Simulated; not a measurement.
# Zr2Na2O4H8, r2SCAN: a self-consistent calculation at fixed positions

Program: an electronic-structure code (development build), plane waves with its own PAW datasets. The cell is a known structure type with other elements put in, at an estimated volume. It was generated, and needn't be a real material.

## Input

Lengths are in Å, energies in eV and positions fractional. Keys for the starting density, mixing and convergence are left out.

```yaml
crystal:
  lattice:
    - [5.404598, 0.0, 0.0]
    - [-2.690477, 5.852211, 0.0]
    - [-0.942135, -2.805363, 5.738822]
  atoms:
    - { symbol: Zr, position: [0.13488, 0.877, 0.22314] }
    - { symbol: Zr, position: [0.86512, 0.123, 0.77686] }
    - { symbol: Na, position: [0.81825, 0.64198, 0.48136] }
    - { symbol: Na, position: [0.18175, 0.35802, 0.51864] }
    - { symbol: O, position: [0.38251, 0.51221, 0.2879] }
    - { symbol: O, position: [0.61749, 0.48779, 0.7121] }
    - { symbol: O, position: [0.21524, 0.7204, 0.71123] }
    - { symbol: O, position: [0.78476, 0.2796, 0.28877] }
    - { symbol: H, position: [0.382028, 0.848174, 0.733314] }
    - { symbol: H, position: [0.617972, 0.151826, 0.266686] }
    - { symbol: H, position: [0.210063, 0.74433, 0.852573] }
    - { symbol: H, position: [0.789937, 0.25567, 0.147427] }
    - { symbol: H, position: [0.274529, 0.378016, 0.152909] }
    - { symbol: H, position: [0.725471, 0.621984, 0.847091] }
    - { symbol: H, position: [0.34703, 0.632456, 0.283509] }
    - { symbol: H, position: [0.65297, 0.367544, 0.716491] }
kpoints:
  mp_grid: { grid: [4, 4, 3], shift: [0.5, 0.5, 0.5] }
magnetization:
  spin_polarized: false
scf:
  occupations: { method: fermi_dirac, width: 0.0578 }
  lower_state_search: "off"
hamiltonian:
  pseudopotentials: { kind: paw }
  xc: r2scan
basis:
  ecutwfc: 500
```

## Result

- Free energy: -13756.8156 eV per cell, -859.8010 eV per atom (its zero depends on the PAW datasets)
- Energy extrapolated to zero smearing: -13756.7587 eV per cell
- Valence electrons: 74
- k-points at the start of the run: 24
- Spin: not polarised

Electrons near each atom are the smooth valence density's integral over a sphere (radii in Å: Zr 1.40, Na 1.40, O 0.95, H 0.66). The spheres may overlap, only waves up to 11 Å⁻¹ are summed, and the values aren't ionic charges.

| Atom | Electrons |
|---|---|
| Zr 1 | 9.90 |
| Zr 2 | 9.90 |
| Na 3 | 8.76 |
| Na 4 | 8.76 |
| O 5 | 6.22 |
| O 6 | 6.22 |
| O 7 | 6.22 |
| O 8 | 6.22 |
| H 9 | 1.33 |
| H 10 | 1.33 |
| H 11 | 1.33 |
| H 12 | 1.33 |
| H 13 | 1.33 |
| H 14 | 1.33 |
| H 15 | 1.33 |
| H 16 | 1.33 |

Long-wave Fourier components of the smooth valence density, as its integral over the cell times exp(-iG·r), in electrons:

| h k l | d, Å | Re | Im |
|---|---|---|---|
| 0 0 1 | 5.739 | -16.7 | 0.00 |
| 0 1 0 | 5.258 | -11.0 | 0.00 |
| 0 1 -1 | 5.169 | 12.3 | 0.00 |
| 1 -1 0 | 4.895 | 0.67 | 0.00 |
| 1 0 0 | 4.630 | 10.4 | 0.00 |
| 1 0 -1 | 4.388 | 4.90 | 0.00 |
| 1 -1 1 | 3.833 | -12.5 | 0.00 |
| 1 -1 -1 | 3.624 | 0.55 | 0.00 |
| 0 1 1 | 3.233 | 12.4 | 0.00 |
| 0 1 -2 | 3.172 | -8.95 | 0.00 |
| 1 1 -1 | 3.161 | 9.05 | 0.00 |
| 1 0 1 | 3.130 | -7.66 | 0.00 |
| 1 -2 1 | 3.066 | -13.7 | 0.00 |
| 1 -2 0 | 3.027 | -26.6 | 0.00 |

This state isn't known to be the ground state.
